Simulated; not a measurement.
# Pd4La4Ge4, LDA: a self-consistent calculation at fixed positions

Program: an electronic-structure code (development build), plane waves with its own PAW datasets. The cell is a known structure type with other elements put in, at an estimated volume. It was generated, and needn't be a real material.

## Input

Lengths are in Å, energies in eV and positions fractional. Keys for the starting density, mixing and convergence are left out.

```yaml
crystal:
  lattice:
    - [7.260662, 0.0, 0.0]
    - [0.0, 4.334958, 0.0]
    - [0.0, 0.0, 8.358469]
  atoms:
    - { symbol: Pd, position: [0.14473, 0.25, 0.06331] }
    - { symbol: Pd, position: [0.35527, 0.75, 0.56331] }
    - { symbol: Pd, position: [0.64473, 0.25, 0.43669] }
    - { symbol: Pd, position: [0.85527, 0.75, 0.93669] }
    - { symbol: La, position: [0.02709, 0.25, 0.68275] }
    - { symbol: La, position: [0.47291, 0.75, 0.18275] }
    - { symbol: La, position: [0.52709, 0.25, 0.81725] }
    - { symbol: La, position: [0.97291, 0.75, 0.31725] }
    - { symbol: Ge, position: [0.25502, 0.25, 0.3786] }
    - { symbol: Ge, position: [0.24498, 0.75, 0.8786] }
    - { symbol: Ge, position: [0.75502, 0.25, 0.1214] }
    - { symbol: Ge, position: [0.74498, 0.75, 0.6214] }
kpoints:
  mp_grid: { grid: [3, 4, 2], shift: [0.5, 0.0, 0.0] }
magnetization:
  spin_polarized: false
scf:
  occupations: { method: fermi_dirac }
  lower_state_search: "off"
hamiltonian:
  pseudopotentials: { kind: paw }
  xc: lda
basis:
  ecutwfc: 420
```

## Result

- Free energy: -68555.5575 eV per cell, -5712.9631 eV per atom (its zero depends on the PAW datasets)
- Energy extrapolated to zero smearing: -68555.4045 eV per cell
- Valence electrons: 172
- k-points at the start of the run: 12
- Spin: not polarised

Electrons near each atom are the smooth valence density's integral over a sphere (radii in Å: Pd 1.40, La 1.40, Ge 1.40). The spheres may overlap, only waves up to 11 Å⁻¹ are summed, and the values aren't ionic charges.

| Atom | Electrons |
|---|---|
| Pd 1 | 17.17 |
| Pd 2 | 17.17 |
| Pd 3 | 17.17 |
| Pd 4 | 17.17 |
| La 5 | 8.28 |
| La 6 | 8.28 |
| La 7 | 8.28 |
| La 8 | 8.28 |
| Ge 9 | 13.04 |
| Ge 10 | 13.04 |
| Ge 11 | 13.04 |
| Ge 12 | 13.04 |

Long-wave Fourier components of the smooth valence density, as the integral over the cell of the density times exp(-iG·r), in electrons:

| h k l | d, Å | Re | Im |
|---|---|---|---|
| 1 0 1 | 5.481 | 24.0 | 0.00 |
| 1 0 -1 | 5.481 | 24.0 | 0.00 |
| 0 0 2 | 4.179 | 25.5 | 0.00 |
| 0 1 1 | 3.848 | -30.9 | 0.00 |
| 0 1 -1 | 3.848 | 30.9 | 0.00 |
| 2 0 0 | 3.630 | -35.7 | 0.00 |
| 1 0 2 | 3.622 | 10.2 | 0.00 |
| 1 0 -2 | 3.622 | -10.2 | 0.00 |
| 1 1 1 | 3.400 | -5.83 | 0.00 |
| 1 1 -1 | 3.400 | -5.83 | 0.00 |
| 1 -1 1 | 3.400 | 5.83 | 0.00 |
| 1 -1 -1 | 3.400 | 5.83 | 0.00 |
| 2 0 1 | 3.330 | -11.3 | 0.00 |
| 2 0 -1 | 3.330 | 11.3 | 0.00 |

This state isn't known to be the ground state.
